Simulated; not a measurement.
# Cu2S2Cr2O2, r2SCAN with spin-orbit coupling: a self-consistent calculation at fixed positions

Program: an electronic-structure code (development build), plane waves with its own PAW datasets. The cell is a known structure type with other elements put in, at an estimated volume. It was generated, and needn't be a real material.

## Input

Lengths are in Å, energies in eV and positions fractional. Keys for the starting density, mixing and convergence are left out.

```yaml
crystal:
  lattice:
    - [3.860228, 0.0, 0.0]
    - [0.0, 3.860228, 0.0]
    - [0.0, 0.0, 8.731698]
  atoms:
    - { symbol: Cu, position: [0.75, 0.25, 0.5], spin: 1, spin_axis: [0.0, 0.0, 1.0] }
    - { symbol: Cu, position: [0.25, 0.75, 0.5], spin: -1, spin_axis: [0.0, 0.0, 1.0] }
    - { symbol: S, position: [0.25, 0.25, 0.3442] }
    - { symbol: S, position: [0.75, 0.75, 0.6558] }
    - { symbol: Cr, position: [0.25, 0.75, 0.0], spin: 3, spin_axis: [0.0, 0.0, 1.0] }
    - { symbol: Cr, position: [0.75, 0.25, 0.0], spin: -3, spin_axis: [0.0, 0.0, 1.0] }
    - { symbol: O, position: [0.25, 0.25, 0.9256] }
    - { symbol: O, position: [0.75, 0.75, 0.0744] }
kpoints:
  mp_grid: { grid: [5, 5, 2], shift: [0.5, 0.5, 0.5] }
magnetization:
  noncollinear: true
  spin_orbit: true
scf:
  occupations: { method: gaussian, width: 0.057 }
hamiltonian:
  pseudopotentials: { kind: paw_fr }
  xc: r2scan
basis:
  ecutwfc: 500
```

## Result

- Free energy: -22972.3731 eV per cell, -2871.5466 eV per atom (its zero depends on the PAW datasets)
- Energy extrapolated to zero smearing: -22972.3659 eV per cell
- Valence electrons: 90
- k-points at the start of the run: 9
- Spin: spinor wavefunctions
- Total spin moment of the cell: about (0.0, 0.0, 0.0) μB

Electrons near each atom are the smooth valence density's integral over a sphere (radii in Å: Cu 1.40, S 1.32, Cr 1.40, O 0.95). The spheres may overlap, only waves up to 11 Å⁻¹ are summed, and the values aren't ionic charges. The spin moments are the program's own, under a smooth weight round each atom that overlaps its neighbours', so an atom can show some of a neighbour's spin and they needn't add up to the total.

| Atom | Electrons | Spin moment (x, y, z), μB |
|---|---|---|
| Cu 1 | 18.67 | 0.00, 0.00, 0.03 |
| Cu 2 | 18.67 | 0.00, 0.00, -0.03 |
| S 3 | 5.33 | 0.00, 0.00, 0.00 |
| S 4 | 5.33 | 0.00, 0.00, 0.00 |
| Cr 5 | 13.47 | 0.00, 0.00, 3.03 |
| Cr 6 | 13.47 | 0.00, 0.00, -3.03 |
| O 7 | 5.72 | 0.00, 0.00, 0.00 |
| O 8 | 5.72 | 0.00, 0.00, 0.00 |

Long-wave Fourier components of the smooth valence density, as its integral over the cell times exp(-iG·r), in electrons:

| h k l | d, Å | Re | Im |
|---|---|---|---|
| 0 0 1 | 8.732 | -5.99 | 0.00 |
| 0 0 2 | 4.366 | 58.5 | 0.00 |
| 0 1 1 | 3.531 | -1.00 | 0.00 |
| 0 1 -1 | 3.531 | 1.00 | 0.00 |
| 1 0 1 | 3.531 | -1.00 | 0.00 |
| 1 0 -1 | 3.531 | 1.00 | 0.00 |
| 0 0 3 | 2.911 | -4.04 | 0.00 |
| 0 1 2 | 2.892 | 11.6 | 0.00 |
| 0 1 -2 | 2.892 | -11.6 | 0.00 |
| 1 0 2 | 2.892 | 11.6 | 0.00 |
| 1 0 -2 | 2.892 | -11.6 | 0.00 |
| 1 1 0 | 2.730 | 32.5 | 0.00 |
| 1 -1 0 | 2.730 | -32.5 | 0.00 |
| 1 1 1 | 2.605 | -15.2 | 0.00 |

This state isn't known to be the ground state.
